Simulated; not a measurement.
# CsClO4, CAM-B3LYP: a self-consistent calculation at fixed positions

Program: an electronic-structure code (development build), plane waves with its own PAW datasets. The cell is a crystal's, with a point defect. It was generated, and needn't be a real material.

## Input

Lengths are in Å, energies in eV and positions fractional. Keys for the starting density, mixing and convergence are left out.

```yaml
crystal:
  lattice:
    - [-0.09105, 3.881295, 3.735353]
    - [3.710595, -0.156882, 3.801185]
    - [3.627059, 3.863592, -0.073347]
  atoms:
    - { symbol: Cs, position: [0.507832, 0.511097, 0.470754] }
    - { symbol: Cl, position: [0.000726, 0.025271, 0.008198] }
    - { symbol: O, position: [0.121891, 0.153578, 0.097757] }
    - { symbol: O, position: [0.616726, 0.124495, 0.144298] }
    - { symbol: O, position: [0.133017, 0.137328, 0.603215] }
    - { symbol: O, position: [0.162578, 0.633212, 0.105513] }
kpoints:
  mp_grid: { grid: [2, 2, 3], shift: [0, 0, 0] }
magnetization:
  spin_polarized: false
scf:
  occupations: { method: fermi_dirac }
hamiltonian:
  pseudopotentials: { kind: paw }
  xc: cam_b3lyp
basis:
  ecutwfc: 420
```

## Result

The hybrid ran on the mesh above. Its free energy and density were then corrected to a 4×4×4 mesh, by adding the change that a BLYP run showed between the two meshes.

- Free energy: -9044.4521 eV per cell, -1507.4087 eV per atom (its zero depends on the PAW datasets)
- Valence electrons: 40
- k-points at the start of the run: 8
- Spin: not polarised

Electrons near each atom are the smooth valence density's integral over a sphere (radii in Å: Cs 1.40, Cl 1.28, O 0.95). The spheres may overlap, only waves up to 11 Å⁻¹ are summed, and the values aren't ionic charges.

| Atom | Electrons |
|---|---|
| Cs 1 | 6.71 |
| Cl 2 | 7.80 |
| O 3 | 5.87 |
| O 4 | 5.54 |
| O 5 | 5.47 |
| O 6 | 5.47 |

Long-wave Fourier components of the smooth valence density, as its integral over the cell times exp(-iG·r), in electrons:

| h k l | d, Å | Re | Im |
|---|---|---|---|
| 0 1 0 | 4.525 | 5.82 | -8.47 |
| 1 0 0 | 4.427 | 5.44 | -8.27 |
| 0 0 1 | 4.396 | 6.77 | -8.33 |
| 1 1 1 | 4.289 | 7.47 | 5.26 |
| 1 0 1 | 3.946 | 9.08 | 0.52 |
| 1 1 0 | 3.803 | 8.13 | -1.29 |
| 0 1 1 | 3.712 | 6.90 | -0.21 |
| 0 1 -1 | 2.789 | 4.82 | -0.21 |
| 1 -1 0 | 2.767 | 4.86 | 1.98 |
| 2 1 1 | 2.690 | 4.20 | -2.28 |
| 1 0 -1 | 2.660 | 4.26 | -2.33 |
| 1 2 1 | 2.652 | 4.42 | 0.15 |
| 1 1 2 | 2.644 | 4.29 | -2.32 |
| 1 -1 1 | 2.413 | -4.03 | 6.20 |

This state isn't known to be the ground state.
